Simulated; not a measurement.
# Ca16N8H8, a composed functional: a self-consistent calculation at fixed positions

Program: an electronic-structure code (development build), plane waves with its own PAW datasets. The cell is a crystal's, with a point defect. It was generated, and needn't be a real material. It carries a charge of -1 e.

## Input

Lengths are in Å, energies in eV and positions fractional. Keys for the starting density, mixing and convergence are left out.

```yaml
crystal:
  lattice:
    - [-5.203406, 10.131379, 5.163922]
    - [5.081624, -0.090748, 5.223636]
    - [5.03636, 5.004908, -0.045484]
  atoms:
    - { symbol: Ca, position: [0.117755, 0.363096, 0.24342] }
    - { symbol: Ca, position: [0.621232, 0.857867, 0.240851] }
    - { symbol: Ca, position: [0.107325, 0.869159, 0.761119] }
    - { symbol: Ca, position: [0.611902, 0.365052, 0.758359] }
    - { symbol: Ca, position: [0.119039, 0.35904, 0.785114] }
    - { symbol: Ca, position: [0.61382, 0.860063, 0.787044] }
    - { symbol: Ca, position: [0.384717, 0.591458, 0.761251] }
    - { symbol: Ca, position: [0.877384, 0.100365, 0.755276] }
    - { symbol: Ca, position: [0.389855, 0.636558, 0.239859] }
    - { symbol: Ca, position: [0.899403, 0.127061, 0.237027] }
    - { symbol: Ca, position: [0.376168, 0.137708, 0.76833] }
    - { symbol: Ca, position: [0.884276, 0.652256, 0.756778] }
    - { symbol: Ca, position: [0.117348, 0.895597, 0.253016] }
    - { symbol: Ca, position: [0.621989, 0.396818, 0.239666] }
    - { symbol: Ca, position: [0.386547, 0.148845, 0.211353] }
    - { symbol: "N", position: [0.878129, 0.635941, 0.226256] }
    - { symbol: "N", position: [0.000862, 0.995609, 0.992989] }
    - { symbol: "N", position: [0.49967, 0.497983, 0.004631] }
    - { symbol: "N", position: [0.252398, 0.24562, 0.001375] }
    - { symbol: "N", position: [0.74826, 0.76015, 0.004214] }
    - { symbol: Ca, position: [0.998898, 0.008074, 0.490352] }
    - { symbol: "N", position: [0.493161, 0.507002, 0.502062] }
    - { symbol: "N", position: [0.00235, 0.507691, 0.994193] }
    - { symbol: "N", position: [0.502191, 0.995199, 0.00759] }
    - { symbol: H, position: [0.250449, 0.746857, 0.508613] }
    - { symbol: H, position: [0.753138, 0.246129, 0.484389] }
    - { symbol: H, position: [0.000448, 0.503887, 0.503987] }
    - { symbol: H, position: [0.504527, 0.011713, 0.485921] }
    - { symbol: H, position: [0.251478, 0.746521, 0.994792] }
    - { symbol: H, position: [0.744889, 0.250034, 0.004754] }
    - { symbol: H, position: [0.245164, 0.256795, 0.499749] }
    - { symbol: H, position: [0.748187, 0.745394, 0.502241] }
kpoints:
  mp_grid: { grid: [2, 3, 3], shift: [0.5, 0.5, 0.5] }
magnetization:
  spin_polarized: false
scf:
  occupations: { method: methfessel_paxton, width: 0.0921 }
  lower_state_search: "off"
hamiltonian:
  pseudopotentials: { kind: paw }
  xc: { exchange: slater, correlation: lyp }
total_charge: -1
basis:
  ecutwfc: 420
```

## Result

- Free energy: -31100.9184 eV per cell, -971.9037 eV per atom (its zero depends on the PAW datasets)
- Energy extrapolated to zero smearing: -31100.9191 eV per cell
- Valence electrons: 209
- k-points at the start of the run: 9
- Spin: not polarised

Electrons near each atom are the smooth valence density's integral over a sphere (radii in Å: Ca 1.40, N 1.02, H 0.66). The spheres may overlap, only waves up to 11 Å⁻¹ are summed, and the values aren't ionic charges.

| Atom | Electrons |
|---|---|
| Ca 1 | 8.70 |
| Ca 2 | 8.62 |
| Ca 3 | 8.73 |
| Ca 4 | 8.55 |
| Ca 5 | 8.58 |
| Ca 6 | 8.60 |
| Ca 7 | 8.66 |
| Ca 8 | 8.69 |
| Ca 9 | 8.61 |
| Ca 10 | 8.79 |
| Ca 11 | 8.59 |
| Ca 12 | 8.68 |
| Ca 13 | 8.73 |
| Ca 14 | 8.54 |
| Ca 15 | 8.63 |
| N 16 | 4.07 |
| N 17 | 4.54 |
| N 18 | 4.68 |
| N 19 | 4.65 |
| N 20 | 4.54 |
| Ca 21 | 9.60 |
| N 22 | 4.67 |
| N 23 | 4.54 |
| N 24 | 4.69 |
| H 25 | 0.56 |
| H 26 | 0.55 |
| H 27 | 0.54 |
| H 28 | 0.57 |
| H 29 | 0.57 |
| H 30 | 0.57 |
| H 31 | 0.56 |
| H 32 | 0.54 |

Long-wave Fourier components of the smooth valence density, as the integral over the cell of the density times exp(-iG·r), in electrons:

| h k l | d, Å | Re | Im |
|---|---|---|---|
| 1 0 0 | 11.873 | 1.55 | -3.10 |
| 0 1 0 | 6.306 | 6.77 | -2.71 |
| 1 0 1 | 6.111 | -8.29 | 1.62 |
| 0 1 1 | 6.100 | -5.13 | -3.23 |
| 1 -1 0 | 5.982 | 31.9 | 4.53 |
| 2 0 0 | 5.936 | 34.2 | -3.84 |
| 0 0 1 | 5.909 | 23.4 | 2.78 |
| 1 1 1 | 5.841 | -33.3 | -2.71 |
| 1 1 0 | 5.231 | 7.08 | 1.01 |
| 1 -1 -1 | 5.089 | -6.99 | -0.13 |
| 2 0 1 | 5.057 | -6.76 | -1.28 |
| 1 0 -1 | 4.731 | -3.96 | -3.21 |
| 2 -1 0 | 4.718 | 1.27 | 1.24 |
| 2 1 1 | 4.665 | -3.17 | -3.00 |

This state isn't known to be the ground state.
